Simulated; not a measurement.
# Pt4In2Sr4, PBE: a self-consistent calculation at fixed positions

Program: an electronic-structure code (development build), plane waves with its own PAW datasets. The cell is strained, with displaced atoms. It was generated, and needn't be a real material.

## Input

Lengths are in Å, energies in eV and positions fractional. Keys for the starting density, mixing and convergence are left out.

```yaml
crystal:
  lattice:
    - [5.209252, 3.084662, -0.055497]
    - [5.167668, -3.013379, -0.033963]
    - [1.982264, 0.042198, -8.213491]
  atoms:
    - { symbol: Pt, position: [0.274068, 0.993107, 0.96347] }
    - { symbol: Pt, position: [0.022511, 0.658229, 0.495178] }
    - { symbol: Pt, position: [0.721747, 0.034872, 0.007386] }
    - { symbol: Pt, position: [0.0336, 0.288186, 0.500571] }
    - { symbol: In, position: [0.212769, 0.843729, 0.749445] }
    - { symbol: In, position: [0.846902, 0.155484, 0.241343] }
    - { symbol: Sr, position: [0.504478, 0.214532, 0.656526] }
    - { symbol: Sr, position: [0.764659, 0.549408, 0.877606] }
    - { symbol: Sr, position: [0.5467, 0.763394, 0.331657] }
    - { symbol: Sr, position: [0.228977, 0.507502, 0.154054] }
kpoints:
  mp_grid: { grid: [4, 4, 3], shift: [0.5, 0.5, 0.0] }
magnetization:
  spin_polarized: false
scf:
  occupations: { method: methfessel_paxton, width: 0.0921 }
  lower_state_search: "off"
hamiltonian:
  pseudopotentials: { kind: paw }
  xc: pbe
basis:
  ecutwfc: 420
```

## Result

- Free energy: -75469.3425 eV per cell, -7546.9342 eV per atom (its zero depends on the PAW datasets)
- Energy extrapolated to zero smearing: -75469.3433 eV per cell
- Valence electrons: 138
- k-points at the start of the run: 24
- Spin: not polarised

Electrons near each atom are the smooth valence density's integral over a sphere (radii in Å: Pt 1.40, In 1.40, Sr 1.40). The spheres may overlap, only waves up to 11 Å⁻¹ are summed, and the values aren't ionic charges.

| Atom | Electrons |
|---|---|
| Pt 1 | 17.09 |
| Pt 2 | 17.26 |
| Pt 3 | 16.94 |
| Pt 4 | 17.26 |
| In 5 | 11.70 |
| In 6 | 11.54 |
| Sr 7 | 8.07 |
| Sr 8 | 8.11 |
| Sr 9 | 8.06 |
| Sr 10 | 8.10 |

Long-wave Fourier components of the smooth valence density, as its integral over the cell times exp(-iG·r), in electrons:

| h k l | d, Å | Re | Im |
|---|---|---|---|
| 0 0 1 | 8.196 | 2.28 | 1.14 |
| 1 0 0 | 5.242 | 20.7 | -4.64 |
| 0 1 0 | 5.189 | 17.9 | -1.90 |
| 1 1 0 | 5.033 | -1.04 | -2.67 |
| 1 1 1 | 4.846 | 18.7 | -2.11 |
| 1 0 1 | 4.708 | -11.9 | 1.37 |
| 0 1 1 | 4.641 | 23.9 | 5.66 |
| 1 0 -1 | 4.173 | -36.7 | 9.84 |
| 0 1 -1 | 4.165 | 35.2 | -3.57 |
| 0 0 2 | 4.098 | 26.5 | 4.46 |
| 1 1 -1 | 3.888 | 4.55 | 0.23 |
| 1 1 2 | 3.640 | -0.78 | -1.54 |
| 1 0 2 | 3.458 | 13.7 | -0.69 |
| 0 1 2 | 3.421 | -7.73 | -2.02 |

This state isn't known to be the ground state.
